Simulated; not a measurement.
# Pd5I2Al, r2SCAN: a self-consistent calculation at fixed positions

Program: an electronic-structure code (development build), plane waves with its own PAW datasets. The cell is strained, with displaced atoms. It was generated, and needn't be a real material.

## Input

Lengths are in Å, energies in eV and positions fractional. Keys for the starting density, mixing and convergence are left out.

```yaml
crystal:
  lattice:
    - [-0.063084, 4.110075, -0.007826]
    - [3.914694, -0.063084, -0.006434]
    - [1.941334, 2.042384, -9.941058]
  atoms:
    - { symbol: Pd, position: [0.005062, 0.007932, 0.993568] }
    - { symbol: I, position: [0.186432, 0.205881, 0.636495] }
    - { symbol: I, position: [0.815275, 0.815134, 0.362511] }
    - { symbol: Pd, position: [0.59641, 0.09514, 0.821335] }
    - { symbol: Pd, position: [0.07458, 0.589141, 0.830604] }
    - { symbol: Pd, position: [0.403071, 0.90673, 0.176652] }
    - { symbol: Pd, position: [0.909091, 0.406776, 0.183433] }
    - { symbol: Al, position: [0.511126, 0.524395, 0.993405] }
kpoints:
  mp_grid: { grid: [5, 5, 2], shift: [0.0, 0.5, 0.0] }
magnetization:
  spin_polarized: false
scf:
  occupations: { method: fermi_dirac }
  lower_state_search: "off"
hamiltonian:
  pseudopotentials: { kind: paw }
  xc: r2scan
basis:
  ecutwfc: 500
```

## Result

- Free energy: -50528.4762 eV per cell, -6316.0595 eV per atom (its zero depends on the PAW datasets)
- Energy extrapolated to zero smearing: -50528.4308 eV per cell
- Valence electrons: 127
- k-points at the start of the run: 26
- Spin: not polarised

Electrons near each atom are the smooth valence density's integral over a sphere (radii in Å: Pd 1.40, I 1.40, Al 1.40). The spheres may overlap, only waves up to 11 Å⁻¹ are summed, and the values aren't ionic charges.

| Atom | Electrons |
|---|---|
| Pd 1 | 17.55 |
| I 2 | 15.15 |
| I 3 | 15.17 |
| Pd 4 | 17.46 |
| Pd 5 | 17.54 |
| Pd 6 | 17.40 |
| Pd 7 | 17.44 |
| Al 8 | 2.25 |

Long-wave Fourier components of the smooth valence density, as its integral over the cell times exp(-iG·r), in electrons:

| h k l | d, Å | Re | Im |
|---|---|---|---|
| 0 0 1 | 9.934 | 29.4 | 0.15 |
| 0 0 2 | 4.967 | -24.2 | 2.69 |
| 1 0 1 | 4.027 | 22.5 | 0.13 |
| 1 0 0 | 4.020 | 23.8 | 0.79 |
| 0 1 1 | 3.842 | 24.7 | 0.00 |
| 0 1 0 | 3.837 | 20.4 | -1.46 |
| 1 0 2 | 3.497 | -11.7 | 0.74 |
| 1 0 -1 | 3.485 | -6.98 | -0.80 |
| 0 1 2 | 3.374 | -9.59 | 1.60 |
| 0 1 -1 | 3.364 | -9.29 | 0.63 |
| 0 0 3 | 3.311 | -17.4 | 4.63 |
| 1 -1 0 | 2.879 | -14.1 | 0.38 |
| 1 0 3 | 2.862 | 26.3 | 3.19 |
| 1 0 -2 | 2.851 | 28.2 | -4.48 |

This state isn't known to be the ground state.
